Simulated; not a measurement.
# TbC6, PBE: a self-consistent calculation at fixed positions

Program: an electronic-structure code (development build), plane waves with its own PAW datasets. The cell is a known structure type with other elements put in, at an estimated volume. It was generated, and needn't be a real material.

## Input

Lengths are in Å, energies in eV and positions fractional. Keys for the starting density, mixing and convergence are left out.

```yaml
crystal:
  lattice:
    - [4.17005119, 0.0, 0.0]
    - [0.0, 4.17005119, 0.0]
    - [0.0, 0.0, 4.17005119]
  atoms:
    - { symbol: Tb, position: [0.0, 0.0, 0.0], spin: 6, spin_axis: [1.0, 0.0, 0.0] }
    - { symbol: C, position: [0.2043, 0.5, 0.5] }
    - { symbol: C, position: [0.5, 0.2043, 0.5] }
    - { symbol: C, position: [0.7957, 0.5, 0.5] }
    - { symbol: C, position: [0.5, 0.7957, 0.5] }
    - { symbol: C, position: [0.5, 0.5, 0.2043] }
    - { symbol: C, position: [0.5, 0.5, 0.7957] }
kpoints:
  mp_grid: { grid: [4, 4, 4], shift: [0.5, 0.5, 0.5] }
magnetization:
  noncollinear: true
  spin_orbit: false
scf:
  occupations: { method: fermi_dirac, width: 0.1148 }
hamiltonian:
  pseudopotentials: { kind: paw }
  xc: pbe
basis:
  ecutwfc: 420
```

## Result

- Free energy: -11431.7759 eV per cell, -1633.1108 eV per atom (its zero depends on the PAW datasets)
- Energy extrapolated to zero smearing: -11431.5971 eV per cell
- Valence electrons: 43
- k-points at the start of the run: 4
- Spin: spinor wavefunctions
- Total spin moment of the cell: about (5.6, 0.0, 0.0) μB

Electrons near each atom are the smooth valence density's integral over a sphere (radii in Å: Tb 1.40, C 1.06). The spheres may overlap, only waves up to 11 Å⁻¹ are summed, and the values aren't ionic charges. The spin moments are the program's own, under a smooth weight round each atom that overlaps its neighbours', so an atom can show some of a neighbour's spin and they needn't add up to the total.

| Atom | Electrons | Spin moment (x, y, z), μB |
|---|---|---|
| Tb 1 | 16.68 | 5.32, 0.00, 0.00 |
| C 2 | 4.01 | 0.00, 0.00, 0.00 |
| C 3 | 4.01 | 0.00, 0.00, 0.00 |
| C 4 | 4.01 | 0.00, 0.00, 0.00 |
| C 5 | 4.01 | 0.00, 0.00, 0.00 |
| C 6 | 4.01 | 0.00, 0.00, 0.00 |
| C 7 | 4.01 | 0.00, 0.00, 0.00 |

Long-wave Fourier components of the smooth valence density, as its integral over the cell times exp(-iG·r), in electrons:

| h k l | d, Å | Re | Im |
|---|---|---|---|
| 0 0 1 | 4.170 | 4.06 | 0.00 |
| 0 1 0 | 4.170 | 4.06 | 0.00 |
| 1 0 0 | 4.170 | 4.06 | 0.00 |
| 0 1 1 | 2.949 | 13.2 | 0.00 |
| 0 1 -1 | 2.949 | 13.2 | 0.00 |
| 1 0 1 | 2.949 | 13.2 | 0.00 |
| 1 0 -1 | 2.949 | 13.2 | 0.00 |
| 1 1 0 | 2.949 | 13.2 | 0.00 |
| 1 -1 0 | 2.949 | 13.2 | 0.00 |
| 1 1 1 | 2.408 | 12.5 | 0.00 |
| 1 1 -1 | 2.408 | 12.5 | 0.00 |
| 1 -1 1 | 2.408 | 12.5 | 0.00 |
| 1 -1 -1 | 2.408 | 12.5 | 0.00 |
| 0 0 2 | 2.085 | 11.0 | 0.00 |

A later search on this cell and these settings reached a state 1.4 meV per atom lower, so the state above isn't the ground state. An open f shell has many self-consistent states, and a run often ends in a higher one.
